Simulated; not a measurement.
# Ti10Sb4Ni2, PBE: a self-consistent calculation at fixed positions

Program: an electronic-structure code (development build), plane waves with its own PAW datasets. The cell is a known structure type with other elements put in, then strained and with its atoms displaced. It was generated, and needn't be a real material.

## Input

Lengths are in Å, energies in eV and positions fractional. Keys for the starting density, mixing and convergence are left out.

```yaml
crystal:
  lattice:
    - [-0.024164, 0.007565, 5.221052]
    - [5.138524, -5.264727, 2.578748]
    - [5.183557, 5.285595, -2.62715]
  atoms:
    - { symbol: Ti, position: [0.724078, 0.49912, 0.497692] }
    - { symbol: Ti, position: [0.228108, 0.485148, 0.440836] }
    - { symbol: Sb, position: [0.635765, 0.502863, 0.77831] }
    - { symbol: Sb, position: [0.175082, 0.178091, 0.51399] }
    - { symbol: Sb, position: [0.335336, 0.514577, 0.160824] }
    - { symbol: Sb, position: [0.839929, 0.803889, 0.520984] }
    - { symbol: Ti, position: [0.268438, 0.84855, 0.289182] }
    - { symbol: Ti, position: [0.019944, 0.730609, 0.898429] }
    - { symbol: Ti, position: [0.756371, 0.148483, 0.713242] }
    - { symbol: Ti, position: [0.894431, 0.338071, 0.148127] }
    - { symbol: Ti, position: [0.249642, 0.308178, 0.87299] }
    - { symbol: Ti, position: [0.454756, 0.834719, 0.729161] }
    - { symbol: Ti, position: [0.756384, 0.702809, 0.161117] }
    - { symbol: Ti, position: [0.604531, 0.139931, 0.318261] }
    - { symbol: Ni, position: [0.231172, 0.000428, 0.967628] }
    - { symbol: Ni, position: [0.747344, 0.019552, 0.001251] }
kpoints:
  mp_grid: { grid: [4, 3, 3], shift: [0.5, 0.5, 0.5] }
magnetization:
  spin_polarized: false
scf:
  occupations: { method: fermi_dirac }
  lower_state_search: "off"
hamiltonian:
  pseudopotentials: { kind: paw }
  xc: pbe
basis:
  ecutwfc: 420
```

## Result

- Free energy: -62617.6454 eV per cell, -3913.6028 eV per atom (its zero depends on the PAW datasets)
- Energy extrapolated to zero smearing: -62617.3170 eV per cell
- Valence electrons: 216
- k-points at the start of the run: 18
- Spin: not polarised

Electrons near each atom are the smooth valence density's integral over a sphere (radii in Å: Ti 1.40, Sb 1.40, Ni 1.38). The spheres may overlap, only waves up to 11 Å⁻¹ are summed, and the values aren't ionic charges.

| Atom | Electrons |
|---|---|
| Ti 1 | 11.33 |
| Ti 2 | 11.31 |
| Sb 3 | 13.58 |
| Sb 4 | 13.37 |
| Sb 5 | 13.65 |
| Sb 6 | 13.41 |
| Ti 7 | 10.83 |
| Ti 8 | 11.06 |
| Ti 9 | 10.91 |
| Ti 10 | 10.85 |
| Ti 11 | 10.86 |
| Ti 12 | 10.98 |
| Ti 13 | 10.91 |
| Ti 14 | 10.72 |
| Ni 15 | 17.61 |
| Ni 16 | 17.66 |

Long-wave Fourier components of the smooth valence density, as its integral over the cell times exp(-iG·r), in electrons:

| h k l | d, Å | Re | Im |
|---|---|---|---|
| 0 0 1 | 7.396 | 13.0 | 1.23 |
| 0 1 0 | 7.366 | 6.86 | 1.77 |
| 0 1 -1 | 5.279 | 17.2 | -6.66 |
| 0 1 1 | 5.161 | 21.4 | 11.5 |
| 1 0 0 | 4.685 | -0.79 | 6.24 |
| 1 0 -1 | 4.676 | 10.5 | -1.64 |
| 1 1 -1 | 4.675 | -2.11 | 4.85 |
| 1 1 0 | 4.641 | -1.75 | 0.56 |
| 0 0 2 | 3.698 | 16.6 | 6.78 |
| 0 2 0 | 3.683 | 15.9 | -0.48 |
| 1 -1 0 | 3.502 | 9.69 | -0.24 |
| 1 1 -2 | 3.499 | -10.6 | 13.2 |
| 1 0 1 | 3.493 | -3.98 | -6.16 |
| 1 0 -2 | 3.482 | 5.57 | -6.27 |

This state isn't known to be the ground state.
